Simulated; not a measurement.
# K2Li2Se2, r2SCAN: a self-consistent calculation at fixed positions

Program: an electronic-structure code (development build), plane waves with its own PAW datasets. The cell is a crystal's, with a point defect. It was generated, and needn't be a real material.

## Input

Lengths are in Å, energies in eV and positions fractional. Keys for the starting density, mixing and convergence are left out.

```yaml
crystal:
  lattice:
    - [4.609747, -0.060301, -0.055327]
    - [-0.060301, 4.623328, -0.01732]
    - [-0.088693, -0.027765, 7.06663]
  atoms:
    - { symbol: K, position: [0.758553, 0.24614, 0.028772] }
    - { symbol: Li, position: [0.266247, 0.718796, 0.949037] }
    - { symbol: Li, position: [0.326567, 0.253618, 0.628186] }
    - { symbol: K, position: [0.77511, 0.805046, 0.384317] }
    - { symbol: Se, position: [0.22597, 0.288324, 0.192939] }
    - { symbol: Se, position: [0.765552, 0.804954, 0.837796] }
kpoints:
  mp_grid: { grid: [4, 4, 3], shift: [0.5, 0.5, 0.0] }
magnetization:
  spin_polarized: false
scf:
  occupations: { method: fermi_dirac }
  lower_state_search: "off"
hamiltonian:
  pseudopotentials: { kind: paw }
  xc: r2scan
basis:
  ecutwfc: 500
```

## Result

- Free energy: -14455.3554 eV per cell, -2409.2259 eV per atom (its zero depends on the PAW datasets)
- Energy extrapolated to zero smearing: -14455.3554 eV per cell
- Valence electrons: 56
- k-points at the start of the run: 24
- Spin: not polarised

Electrons near each atom are the smooth valence density's integral over a sphere (radii in Å: K 1.40, Li 1.40, Se 1.40). The spheres may overlap, only waves up to 11 Å⁻¹ are summed, and the values aren't ionic charges.

| Atom | Electrons |
|---|---|
| K 1 | 8.31 |
| Li 2 | 2.77 |
| Li 3 | 2.20 |
| K 4 | 7.85 |
| Se 5 | 15.16 |
| Se 6 | 15.17 |

Long-wave Fourier components of the smooth valence density, as the integral over the cell of the density times exp(-iG·r), in electrons:

| h k l | d, Å | Re | Im |
|---|---|---|---|
| 0 0 1 | 7.065 | 15.8 | -5.33 |
| 0 1 0 | 4.622 | 3.26 | -0.84 |
| 1 0 0 | 4.607 | 3.54 | 9.39 |
| 1 0 -1 | 3.904 | 17.0 | 5.18 |
| 0 1 -1 | 3.882 | 17.8 | -10.1 |
| 0 1 1 | 3.853 | -18.8 | -0.11 |
| 1 0 1 | 3.816 | -14.2 | 0.82 |
| 0 0 2 | 3.532 | -7.11 | 5.83 |
| 1 -1 0 | 3.307 | 21.8 | 8.46 |
| 1 1 0 | 3.221 | -20.8 | 9.43 |
| 1 -1 -1 | 3.009 | -5.11 | 5.85 |
| 1 -1 1 | 2.981 | 0.36 | 1.34 |
| 1 1 -1 | 2.957 | 4.21 | -2.84 |
| 1 1 1 | 2.906 | -0.07 | 3.58 |

This state isn't known to be the ground state.
